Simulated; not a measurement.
# Mg2In2, a composed functional: a self-consistent calculation at fixed positions

Program: an electronic-structure code (development build), plane waves with its own PAW datasets. The cell is strained, with displaced atoms. It was generated, and needn't be a real material.

## Input

Lengths are in Å, energies in eV and positions fractional. Keys for the starting density, mixing and convergence are left out.

```yaml
crystal:
  lattice:
    - [4.683338, 0.056128, -0.012439]
    - [0.056128, 4.541807, -0.081731]
    - [-0.011928, -0.078376, 4.472032]
  atoms:
    - { symbol: Mg, position: [0.005312, 0.523514, 0.477328] }
    - { symbol: Mg, position: [0.473969, 0.943089, 0.577055] }
    - { symbol: In, position: [0.06004, 0.927835, 0.030756] }
    - { symbol: In, position: [0.475243, 0.457225, 0.038065] }
kpoints:
  mp_grid: { grid: [4, 4, 4], shift: [0.0, 0.5, 0.5] }
magnetization:
  spin_polarized: false
scf:
  occupations: { method: fermi_dirac, width: 0.0663 }
  lower_state_search: "off"
hamiltonian:
  pseudopotentials: { kind: paw }
  xc: { exchange: r2scan, correlation: pbe }
basis:
  ecutwfc: 500
```

## Result

- Free energy: -15075.5829 eV per cell, -3768.8957 eV per atom (its zero depends on the PAW datasets)
- Energy extrapolated to zero smearing: -15075.5720 eV per cell
- Valence electrons: 46
- k-points at the start of the run: 32
- Spin: not polarised

Electrons near each atom are the smooth valence density's integral over a sphere (radii in Å: Mg 1.40, In 1.40). The spheres may overlap, only waves up to 11 Å⁻¹ are summed, and the values aren't ionic charges.

| Atom | Electrons |
|---|---|
| Mg 1 | 8.85 |
| Mg 2 | 8.84 |
| In 3 | 11.51 |
| In 4 | 11.46 |

Long-wave Fourier components of the smooth valence density, as the integral over the cell of the density times exp(-iG·r), in electrons:

| h k l | d, Å | Re | Im |
|---|---|---|---|
| 1 0 0 | 4.682 | -0.47 | -6.99 |
| 0 1 0 | 4.539 | -1.07 | 5.88 |
| 0 0 1 | 4.470 | 3.98 | -1.61 |
| 1 1 0 | 3.299 | 2.11 | 1.68 |
| 0 1 -1 | 3.243 | 1.54 | -6.70 |
| 1 0 -1 | 3.241 | -0.90 | 1.18 |
| 1 0 1 | 3.226 | -1.56 | -6.75 |
| 1 -1 0 | 3.220 | -0.91 | -6.32 |
| 0 1 1 | 3.130 | -0.20 | 2.64 |
| 1 1 -1 | 2.692 | 21.8 | 9.49 |
| 1 -1 1 | 2.640 | 21.3 | -10.4 |
| 1 1 1 | 2.618 | 26.2 | 0.43 |
| 1 -1 -1 | 2.586 | 24.5 | -1.35 |
| 2 0 0 | 2.341 | 21.9 | -0.60 |

This state isn't known to be the ground state.
